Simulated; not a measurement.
# Hg8Zn4O3, PBE: a self-consistent calculation at fixed positions

Program: an electronic-structure code (development build), plane waves with its own PAW datasets. The cell is a crystal's, with a point defect. It was generated, and needn't be a real material.

## Input

Lengths are in Å, energies in eV and positions fractional. Keys for the starting density, mixing and convergence are left out.

```yaml
crystal:
  lattice:
    - [-0.075508, 6.123152, 0.073504]
    - [7.98824, -3.156775, -0.093499]
    - [1.260497, -0.083699, -5.976943]
  atoms:
    - { symbol: Hg, position: [0.717292, 0.844333, 0.787968] }
    - { symbol: Hg, position: [0.903303, 0.150859, 0.719827] }
    - { symbol: Hg, position: [0.246824, 0.1412, 0.213568] }
    - { symbol: Hg, position: [0.098009, 0.853719, 0.278551] }
    - { symbol: Hg, position: [0.315107, 0.508672, 0.795262] }
    - { symbol: Hg, position: [0.838618, 0.5113, 0.722265] }
    - { symbol: Hg, position: [0.65259, 0.501217, 0.223668] }
    - { symbol: Hg, position: [0.127974, 0.474331, 0.302855] }
    - { symbol: Zn, position: [0.43312, 0.217127, 0.689074] }
    - { symbol: Zn, position: [0.220506, 0.765582, 0.819953] }
    - { symbol: Zn, position: [0.558851, 0.768683, 0.324507] }
    - { symbol: Zn, position: [0.77849, 0.2242, 0.156426] }
    - { symbol: O, position: [0.654024, 0.612861, 0.831543] }
    - { symbol: O, position: [0.34399, 0.393902, 0.159551] }
    - { symbol: O, position: [0.962751, 0.618086, 0.348444] }
kpoints:
  mp_grid: { grid: [3, 3, 3], shift: [0.5, 0.5, 0.5] }
magnetization:
  spin_polarized: false
scf:
  occupations: { method: gaussian, width: 0.0954 }
  lower_state_search: "off"
hamiltonian:
  pseudopotentials: { kind: paw }
  xc: pbe
total_charge: -1
basis:
  ecutwfc: 420
```

## Result

- Free energy: -125453.6204 eV per cell, -8363.5747 eV per atom (its zero depends on the PAW datasets)
- Energy extrapolated to zero smearing: -125453.6081 eV per cell
- Valence electrons: 227
- k-points at the start of the run: 14
- Spin: not polarised

Electrons near each atom are the smooth valence density's integral over a sphere (radii in Å: Hg 1.40, Zn 1.40, O 0.95). The spheres may overlap, only waves up to 11 Å⁻¹ are summed, and the values aren't ionic charges.

| Atom | Electrons |
|---|---|
| Hg 1 | 19.17 |
| Hg 2 | 18.72 |
| Hg 3 | 19.12 |
| Hg 4 | 19.34 |
| Hg 5 | 18.96 |
| Hg 6 | 18.99 |
| Hg 7 | 19.21 |
| Hg 8 | 19.03 |
| Zn 9 | 10.97 |
| Zn 10 | 11.18 |
| Zn 11 | 11.05 |
| Zn 12 | 11.06 |
| O 13 | 6.02 |
| O 14 | 5.93 |
| O 15 | 5.94 |

Long-wave Fourier components of the smooth valence density, as its integral over the cell times exp(-iG·r), in electrons:

| h k l | d, Å | Re | Im |
|---|---|---|---|
| 0 1 0 | 7.767 | -35.9 | 4.41 |
| 0 0 1 | 5.967 | 4.87 | -2.86 |
| 1 -1 0 | 5.731 | 16.7 | -0.84 |
| 1 0 0 | 5.658 | 12.8 | 0.76 |
| 0 1 1 | 5.309 | -6.46 | -1.25 |
| 1 -1 -1 | 4.358 | 38.4 | 5.96 |
| 0 1 -1 | 4.309 | 5.72 | -4.21 |
| 1 0 1 | 4.226 | -37.4 | -6.91 |
| 1 0 -1 | 3.995 | 16.7 | 6.19 |
| 1 -2 0 | 3.990 | 6.14 | 1.72 |
| 1 -1 1 | 3.940 | -21.0 | 0.33 |
| 1 1 0 | 3.917 | 1.38 | -4.31 |
| 0 2 0 | 3.883 | 7.49 | -7.53 |
| 1 -2 -1 | 3.631 | 10.4 | -8.42 |

This state isn't known to be the ground state.
